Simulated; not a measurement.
# Er2S4Tl2, PBE +U: a self-consistent calculation at fixed positions

Program: an electronic-structure code (development build), plane waves with its own PAW datasets. The cell matches entry 1537499 of the Crystallography Open Database, at 1.036 times its volume per atom.

## Input

Lengths are in Å, energies in eV and positions fractional. Keys for the starting density, mixing and convergence are left out.

```yaml
crystal:
  lattice:
    - [0.0, 2.31355841, 15.15859905]
    - [4.0072131, 0.0, 0.0]
    - [0.0, -2.31356853, 7.57929952]
  atoms:
    - { symbol: Er, position: [0.0, 0.0, 0.0], spin: 3.0 }
    - { symbol: Er, position: [0.5, 0.5, 0.0], spin: -3.0 }
    - { symbol: S, position: [0.264, 0.0, 0.264] }
    - { symbol: S, position: [0.764, 0.5, 0.264] }
    - { symbol: S, position: [0.236, 0.5, 0.736] }
    - { symbol: S, position: [0.736, 0.0, 0.736] }
    - { symbol: Tl, position: [0.0, 0.5, 0.5] }
    - { symbol: Tl, position: [0.5, 0.0, 0.5] }
kpoints:
  mp_grid: { grid: [3, 5, 5], shift: [0.5, 0.0, 0.5] }
magnetization:
  spin_polarized: true
scf:
  occupations: { method: fermi_dirac }
hamiltonian:
  pseudopotentials: { kind: paw }
  xc: pbe
  hubbard:
    projectors: all-electron-ortho-atomic
    sites: [{ species: Er, l: f, u_eff: 2.09 }]
basis:
  ecutwfc: 420
```

## Result

- Free energy: -50681.6065 eV per cell, -6335.2008 eV per atom (its zero depends on the PAW datasets)
- Energy extrapolated to zero smearing: -50681.5736 eV per cell
- Valence electrons: 94
- k-points at the start of the run: 24
- Spin: collinear
- Total spin moment of the cell: about 0.0 μB

Electrons near each atom are the smooth valence density's integral over a sphere (radii in Å: Er 1.40, S 1.32, Tl 1.40). The spheres may overlap, only waves up to 11 Å⁻¹ are summed, and the values aren't ionic charges. The spin moments are the program's own, from other spheres that don't overlap.

| Atom | Electrons | Spin moment, μB |
|---|---|---|
| Er 1 | 19.76 | 2.84 |
| Er 2 | 19.76 | -2.84 |
| S 3 | 5.32 | 0.00 |
| S 4 | 5.32 | 0.00 |
| S 5 | 5.32 | 0.00 |
| S 6 | 5.32 | 0.00 |
| Tl 7 | 11.15 | 0.00 |
| Tl 8 | 11.15 | 0.00 |

Long-wave Fourier components of the smooth valence density, as its integral over the cell times exp(-iG·r), in electrons:

| h k l | d, Å | Re | Im |
|---|---|---|---|
| 2 0 1 | 7.579 | 22.8 | 0.00 |
| 4 0 2 | 3.790 | 37.0 | 0.00 |
| 1 1 0 | 3.431 | 14.1 | 0.00 |
| 1 -1 0 | 3.431 | 14.1 | 0.00 |
| 0 0 1 | 3.431 | 14.1 | 0.00 |
| 1 1 1 | 3.319 | 33.5 | 0.00 |
| 1 -1 1 | 3.319 | 33.5 | 0.00 |
| 2 0 0 | 3.319 | 33.5 | 0.00 |
| 2 0 2 | 2.962 | 52.0 | 0.00 |
| 3 1 1 | 2.962 | 52.0 | 0.00 |
| 3 -1 1 | 2.962 | 52.0 | 0.00 |
| 3 1 2 | 2.759 | 10.6 | 0.00 |
| 3 -1 2 | 2.759 | 10.6 | 0.00 |
| 4 0 1 | 2.759 | 10.6 | 0.00 |

This state isn't known to be the ground state. An open f shell has many self-consistent states, and a run often ends in a higher one.
